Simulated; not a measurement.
# C4K4Pd2, a composed functional: a self-consistent calculation at fixed positions

Program: an electronic-structure code (development build), plane waves with its own PAW datasets. The cell is a slab in vacuum. It was generated, and needn't be a real material.

## Input

Lengths are in Å, energies in eV and positions fractional. Keys for the starting density, mixing and convergence are left out.

```yaml
crystal:
  lattice:
    - [5.083639, 0.0, 0.0]
    - [2.488663, -6.81686, 0.0]
    - [0.0, 0.0, 18.362557]
  atoms:
    - { symbol: C, position: [0.163806, 0.853139, 0.103692] }
    - { symbol: C, position: [0.446312, 0.266128, 0.287154] }
    - { symbol: C, position: [0.235569, 0.71475, 0.14954] }
    - { symbol: C, position: [0.513652, 0.119834, 0.332835] }
    - { symbol: K, position: [0.566715, 0.048522, 0.147304] }
    - { symbol: K, position: [0.834044, 0.471316, 0.332632] }
    - { symbol: K, position: [0.838935, 0.507852, 0.105621] }
    - { symbol: K, position: [0.122227, 0.930677, 0.291839] }
    - { symbol: Pd, position: [0.06607, 0.07298, 0.036985] }
    - { symbol: Pd, position: [0.345727, 0.482597, 0.220588] }
kpoints:
  mp_grid: { grid: [4, 3, 1], shift: [0.0, 0.0, 0.0] }
magnetization:
  spin_polarized: false
scf:
  occupations: { method: fermi_dirac, width: 0.0169 }
  lower_state_search: "off"
hamiltonian:
  pseudopotentials: { kind: paw }
  xc: { exchange: rpw86, correlation: vwn5 }
basis:
  ecutwfc: 420
```

## Result

- Free energy: -21484.9735 eV per cell, -2148.4973 eV per atom (its zero depends on the PAW datasets)
- Energy extrapolated to zero smearing: -21484.9735 eV per cell
- Valence electrons: 88
- k-points at the start of the run: 7
- Spin: not polarised

Electrons near each atom are the smooth valence density's integral over a sphere (radii in Å: C 1.06, K 1.40, Pd 1.40). The spheres may overlap, only waves up to 11 Å⁻¹ are summed, and the values aren't ionic charges.

| Atom | Electrons |
|---|---|
| C 1 | 4.30 |
| C 2 | 4.29 |
| C 3 | 4.28 |
| C 4 | 4.03 |
| K 5 | 7.86 |
| K 6 | 7.82 |
| K 7 | 7.84 |
| K 8 | 7.84 |
| Pd 9 | 17.32 |
| Pd 10 | 17.63 |

Long-wave Fourier components of the smooth valence density, as its integral over the cell times exp(-iG·r), in electrons:

| h k l | d, Å | Re | Im |
|---|---|---|---|
| 0 0 1 | 18.363 | 28.8 | -63.1 |
| 0 0 2 | 9.181 | -17.9 | -20.9 |
| 0 1 0 | 6.817 | 1.52 | -8.89 |
| 0 1 1 | 6.391 | 7.23 | 6.69 |
| 0 1 -1 | 6.391 | 15.8 | -10.4 |
| 0 0 3 | 6.121 | 7.79 | -2.50 |
| 0 1 2 | 5.473 | 25.3 | -3.97 |
| 0 1 -2 | 5.473 | 17.8 | 0.35 |
| 1 0 0 | 4.775 | 6.17 | -15.9 |
| 1 1 0 | 4.751 | 15.3 | -1.23 |
| 1 0 1 | 4.622 | -0.63 | -2.76 |
| 1 0 -1 | 4.622 | 24.2 | -12.8 |
| 1 1 1 | 4.600 | 18.7 | -16.9 |
| 1 1 -1 | 4.600 | 1.08 | 0.38 |

This state isn't known to be the ground state.
